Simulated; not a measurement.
# Ba2Ag4, a composed functional: a self-consistent calculation at fixed positions

Program: an electronic-structure code (development build), plane waves with its own PAW datasets. The cell matches entry 2009180 of the Crystallography Open Database, at 1.031 times its volume per atom.

## Input

Lengths are in Å, energies in eV and positions fractional. Keys for the starting density, mixing and convergence are left out.

```yaml
crystal:
  lattice:
    - [-2.500552, 4.061964, 4.260701]
    - [5.001104, 0.0, 0.0]
    - [2.500552, 4.061964, -4.260701]
  atoms:
    - { symbol: Ba, position: [0.78875, 0.53875, 0.71125] }
    - { symbol: Ba, position: [0.21125, 0.46125, 0.28875] }
    - { symbol: Ag, position: [0.61225, 0.16449, 0.28327] }
    - { symbol: Ag, position: [0.21673, 0.16449, 0.88775] }
    - { symbol: Ag, position: [0.38775, 0.83551, 0.71673] }
    - { symbol: Ag, position: [0.78327, 0.83551, 0.11225] }
kpoints:
  mp_grid: { grid: [2, 3, 2], shift: [0, 0, 0] }
magnetization:
  spin_polarized: false
scf:
  occupations: { method: gaussian, width: 0.1819 }
hamiltonian:
  pseudopotentials: { kind: paw }
  xc: { exchange: pbesol, correlation: pbesol, exx: { coeff: 0.068 } }
basis:
  ecutwfc: 420
```

## Result

The hybrid ran on the mesh above. Its free energy and density were then corrected to a 3×4×3 mesh, by adding the change that a PBEsol run showed between the two meshes.

- Free energy: -41854.7017 eV per cell, -6975.7836 eV per atom (its zero depends on the PAW datasets)
- Valence electrons: 96
- k-points at the start of the run: 6
- Spin: not polarised

Electrons near each atom are the smooth valence density's integral over a sphere (radii in Å: Ba 1.40, Ag 1.40). The spheres may overlap, only waves up to 11 Å⁻¹ are summed, and the values aren't ionic charges.

| Atom | Electrons |
|---|---|
| Ba 1 | 7.34 |
| Ba 2 | 7.34 |
| Ag 3 | 18.02 |
| Ag 4 | 18.02 |
| Ag 5 | 18.02 |
| Ag 6 | 18.02 |

Long-wave Fourier components of the smooth valence density, as the integral over the cell of the density times exp(-iG·r), in electrons:

| h k l | d, Å | Re | Im |
|---|---|---|---|
| 0 0 1 | 5.880 | 15.3 | 0.00 |
| 1 0 0 | 5.880 | -15.3 | 0.00 |
| 0 1 0 | 4.313 | 20.8 | 0.00 |
| 1 -1 -1 | 4.313 | 20.8 | 0.00 |
| 1 0 -1 | 4.261 | -19.5 | 0.00 |
| 1 0 1 | 4.062 | 37.3 | 0.00 |
| 0 1 -1 | 3.012 | 17.5 | 0.00 |
| 1 1 0 | 3.012 | -17.5 | 0.00 |
| 1 -1 -2 | 3.012 | 17.5 | 0.00 |
| 2 -1 -1 | 3.012 | -17.5 | 0.00 |
| 0 1 2 | 2.957 | 26.7 | 0.00 |
| 1 1 1 | 2.957 | 26.7 | 0.00 |
| 1 -1 1 | 2.957 | 26.7 | 0.00 |
| 2 -1 0 | 2.957 | 26.7 | 0.00 |

This state isn't known to be the ground state.
